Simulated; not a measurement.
# S4Nb2Sn2, r2SCAN: a self-consistent calculation at fixed positions

Program: an electronic-structure code (development build), plane waves with its own PAW datasets. The cell is strained, with displaced atoms. It was generated, and needn't be a real material.

## Input

Lengths are in Å, energies in eV and positions fractional. Keys for the starting density, mixing and convergence are left out.

```yaml
crystal:
  lattice:
    - [3.261772, -0.065785, -0.139541]
    - [-1.687857, 2.979557, 0.075459]
    - [-0.729188, 0.034327, 17.320798]
  atoms:
    - { symbol: S, position: [0.987468, 0.019682, 0.149301] }
    - { symbol: S, position: [0.098944, 0.006405, 0.662888] }
    - { symbol: S, position: [0.072732, 0.998498, 0.327913] }
    - { symbol: S, position: [0.942045, 0.048191, 0.844783] }
    - { symbol: Nb, position: [0.419271, 0.735839, 0.248325] }
    - { symbol: Nb, position: [0.699626, 0.348238, 0.760661] }
    - { symbol: Sn, position: [0.973672, 0.99896, 0.998437] }
    - { symbol: Sn, position: [0.073439, 0.012768, 0.497233] }
kpoints:
  mp_grid: { grid: [6, 6, 1], shift: [0.5, 0.5, 0.0] }
magnetization:
  spin_polarized: false
scf:
  occupations: { method: fermi_dirac }
  lower_state_search: "off"
hamiltonian:
  pseudopotentials: { kind: paw }
  xc: r2scan
basis:
  ecutwfc: 500
```

## Result

- Free energy: -24832.8297 eV per cell, -3104.1037 eV per atom (its zero depends on the PAW datasets)
- Energy extrapolated to zero smearing: -24832.7832 eV per cell
- Valence electrons: 78
- k-points at the start of the run: 18
- Spin: not polarised

Electrons near each atom are the smooth valence density's integral over a sphere (radii in Å: S 1.32, Nb 1.40, Sn 1.40). The spheres may overlap, only waves up to 11 Å⁻¹ are summed, and the values aren't ionic charges.

| Atom | Electrons |
|---|---|
| S 1 | 5.47 |
| S 2 | 5.46 |
| S 3 | 5.74 |
| S 4 | 5.81 |
| Nb 5 | 11.64 |
| Nb 6 | 11.73 |
| Sn 7 | 12.14 |
| Sn 8 | 12.06 |

Long-wave Fourier components of the smooth valence density, as the integral over the cell of the density times exp(-iG·r), in electrons:

| h k l | d, Å | Re | Im |
|---|---|---|---|
| 0 0 1 | 17.274 | 1.93 | -0.18 |
| 0 0 2 | 8.637 | -7.01 | 1.55 |
| 0 0 3 | 5.758 | -2.10 | 0.27 |
| 0 0 4 | 4.318 | 28.7 | -1.79 |
| 0 0 5 | 3.455 | 0.08 | -1.20 |
| 0 1 0 | 2.945 | 21.5 | -0.56 |
| 0 1 1 | 2.904 | 12.4 | -3.52 |
| 0 1 -1 | 2.902 | -12.2 | 3.16 |
| 1 -1 0 | 2.895 | 17.1 | -1.39 |
| 1 -1 -1 | 2.891 | -9.76 | 8.05 |
| 0 0 6 | 2.879 | 12.5 | 4.81 |
| 1 -1 1 | 2.820 | 10.6 | 4.28 |
| 1 -1 -2 | 2.810 | 17.8 | -1.33 |
| 1 0 0 | 2.800 | 15.3 | -0.53 |

This state isn't known to be the ground state.
